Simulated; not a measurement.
# C2O2H6, a composed functional: a self-consistent calculation at fixed positions

Program: an electronic-structure code (development build), plane waves with its own PAW datasets. The system is an isolated atom, molecule or cluster in a periodic box.

## Input

Lengths are in Å, energies in eV and positions fractional. Keys for the starting density, mixing and convergence are left out.

```yaml
crystal:
  lattice:
    - [12.875437, 0.0, 0.0]
    - [0.0, 13.146296, 0.0]
    - [0.0, 0.0, 11.80518]
  atoms:
    - { symbol: C, position: [0.427200352, 0.590003323, 0.474288437] }
    - { symbol: O, position: [0.520282152, 0.539380228, 0.441427818] }
    - { symbol: C, position: [0.554401711, 0.488230709, 0.533247872] }
    - { symbol: O, position: [0.497019617, 0.400310927, 0.568000567] }
    - { symbol: H, position: [0.36609278, 0.53595731, 0.501039278] }
    - { symbol: H, position: [0.39329571, 0.627483645, 0.399282741] }
    - { symbol: H, position: [0.446121845, 0.64144999, 0.54619488] }
    - { symbol: H, position: [0.551193144, 0.536073009, 0.600717259] }
    - { symbol: H, position: [0.63390722, 0.463471654, 0.522462766] }
    - { symbol: H, position: [0.504557871, 0.35855001, 0.492519456] }
kpoints:
  mp_grid: { grid: [1, 1, 1], shift: [0.0, 0.0, 0.0] }
magnetization:
  spin_polarized: false
scf:
  occupations: { method: fixed }
  lower_state_search: "off"
hamiltonian:
  pseudopotentials: { kind: paw }
  xc:
    exchange: { pbe: { weight: 1.0, kappa: 1.185, mu: 0.1661 } }
    correlation: lda
basis:
  ecutwfc: 420
```

## Result

- Free energy: -1748.8613 eV per cell, -174.8861 eV per atom (its zero depends on the PAW datasets)
- Valence electrons: 26
- k-points at the start of the run: 1
- Spin: not polarised

Electrons near each atom are the smooth valence density's integral over a sphere (radii in Å: C 1.06, O 0.95, H 0.66). The spheres may overlap, only waves up to 11 Å⁻¹ are summed, and the values aren't ionic charges.

| Atom | Electrons |
|---|---|
| C 1 | 4.71 |
| O 2 | 6.04 |
| C 3 | 5.22 |
| O 4 | 5.88 |
| H 5 | 0.88 |
| H 6 | 0.87 |
| H 7 | 0.87 |
| H 8 | 1.01 |
| H 9 | 0.92 |
| H 10 | 0.88 |

Long-wave Fourier components of the smooth valence density, as its integral over the cell times exp(-iG·r), in electrons:

| h k l | d, Å | Re | Im |
|---|---|---|---|
| 0 1 0 | 13.146 | -22.4 | 0.65 |
| 1 0 0 | 12.875 | -23.8 | -0.36 |
| 0 0 1 | 11.805 | -23.7 | 0.92 |
| 1 1 0 | 9.199 | 22.1 | -0.40 |
| 1 -1 0 | 9.199 | 18.9 | 0.05 |
| 0 1 1 | 8.784 | 23.0 | -1.26 |
| 0 1 -1 | 8.784 | 18.0 | -0.02 |
| 1 0 1 | 8.701 | 21.0 | -0.62 |
| 1 0 -1 | 8.701 | 22.3 | 1.30 |
| 1 1 1 | 7.256 | -22.0 | 0.78 |
| 1 1 -1 | 7.256 | -18.4 | 0.03 |
| 1 -1 1 | 7.256 | -14.3 | 0.76 |
| 1 -1 -1 | 7.256 | -20.1 | -1.00 |
| 0 2 0 | 6.573 | 13.8 | -1.27 |

This state isn't known to be the ground state.
